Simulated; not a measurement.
# Lu4H8, a composed functional: a self-consistent calculation at fixed positions

Program: an electronic-structure code (development build), plane waves with its own PAW datasets. The cell is strained, with displaced atoms. It was generated, and needn't be a real material.

## Input

Lengths are in Å, energies in eV and positions fractional. Keys for the starting density, mixing and convergence are left out.

```yaml
crystal:
  lattice:
    - [-4.923419, 2.462988, 2.363777]
    - [2.556855, -2.508049, 4.962905]
    - [2.472671, 2.464563, 0.020349]
  atoms:
    - { symbol: Lu, position: [0.008348, 0.976219, 0.039176] }
    - { symbol: Lu, position: [0.935062, 0.48547, 0.542606] }
    - { symbol: Lu, position: [0.500302, 0.708644, 0.27611] }
    - { symbol: Lu, position: [0.49421, 0.238924, 0.842232] }
    - { symbol: H, position: [0.123129, 0.231882, 0.573918] }
    - { symbol: H, position: [0.15029, 0.699211, 0.110141] }
    - { symbol: H, position: [0.687918, 0.939989, 0.845001] }
    - { symbol: H, position: [0.619756, 0.441361, 0.321743] }
    - { symbol: H, position: [0.389708, 0.545303, 0.744303] }
    - { symbol: H, position: [0.414184, 0.078356, 0.159115] }
    - { symbol: H, position: [0.869047, 0.302509, 0.896094] }
    - { symbol: H, position: [0.866194, 0.807477, 0.425294] }
kpoints:
  mp_grid: { grid: [3, 3, 5], shift: [0.0, 0.5, 0.0] }
magnetization:
  spin_polarized: false
scf:
  occupations: { method: cold, width: 0.011 }
  lower_state_search: "off"
hamiltonian:
  pseudopotentials: { kind: paw }
  xc: { exchange: rpw86, correlation: none }
basis:
  ecutwfc: 420
```

## Result

- Free energy: -58874.1135 eV per cell, -4906.1761 eV per atom (its zero depends on the PAW datasets)
- Energy extrapolated to zero smearing: -58874.1135 eV per cell
- Valence electrons: 108
- k-points at the start of the run: 23
- Spin: not polarised

Electrons near each atom are the smooth valence density's integral over a sphere (radii in Å: Lu 1.40, H 0.66). The spheres may overlap, only waves up to 11 Å⁻¹ are summed, and the values aren't ionic charges.

| Atom | Electrons |
|---|---|
| Lu 1 | 23.07 |
| Lu 2 | 23.22 |
| Lu 3 | 23.09 |
| Lu 4 | 23.29 |
| H 5 | 0.74 |
| H 6 | 0.77 |
| H 7 | 0.78 |
| H 8 | 0.87 |
| H 9 | 0.78 |
| H 10 | 0.85 |
| H 11 | 0.81 |
| H 12 | 0.79 |

Long-wave Fourier components of the smooth valence density, as its integral over the cell times exp(-iG·r), in electrons:

| h k l | d, Å | Re | Im |
|---|---|---|---|
| 0 1 0 | 6.000 | -4.59 | 0.38 |
| 1 0 0 | 5.622 | -1.94 | 7.24 |
| 1 -1 0 | 4.577 | 5.59 | -11.0 |
| 1 1 0 | 3.750 | 5.25 | -6.25 |
| 0 0 1 | 3.338 | 7.53 | -2.22 |
| 1 0 -1 | 3.330 | -4.20 | -11.3 |
| 1 -1 -1 | 3.002 | 0.22 | 2.78 |
| 0 2 0 | 3.000 | 1.06 | -2.43 |
| 0 1 -1 | 2.977 | 2.40 | -4.49 |
| 1 -2 0 | 2.894 | 62.9 | -12.2 |
| 0 1 1 | 2.860 | 65.2 | -11.1 |
| 1 1 -1 | 2.829 | 55.4 | 34.4 |
| 2 0 0 | 2.811 | 60.2 | 11.6 |
| 2 -1 0 | 2.763 | -1.03 | -13.4 |

This state isn't known to be the ground state.
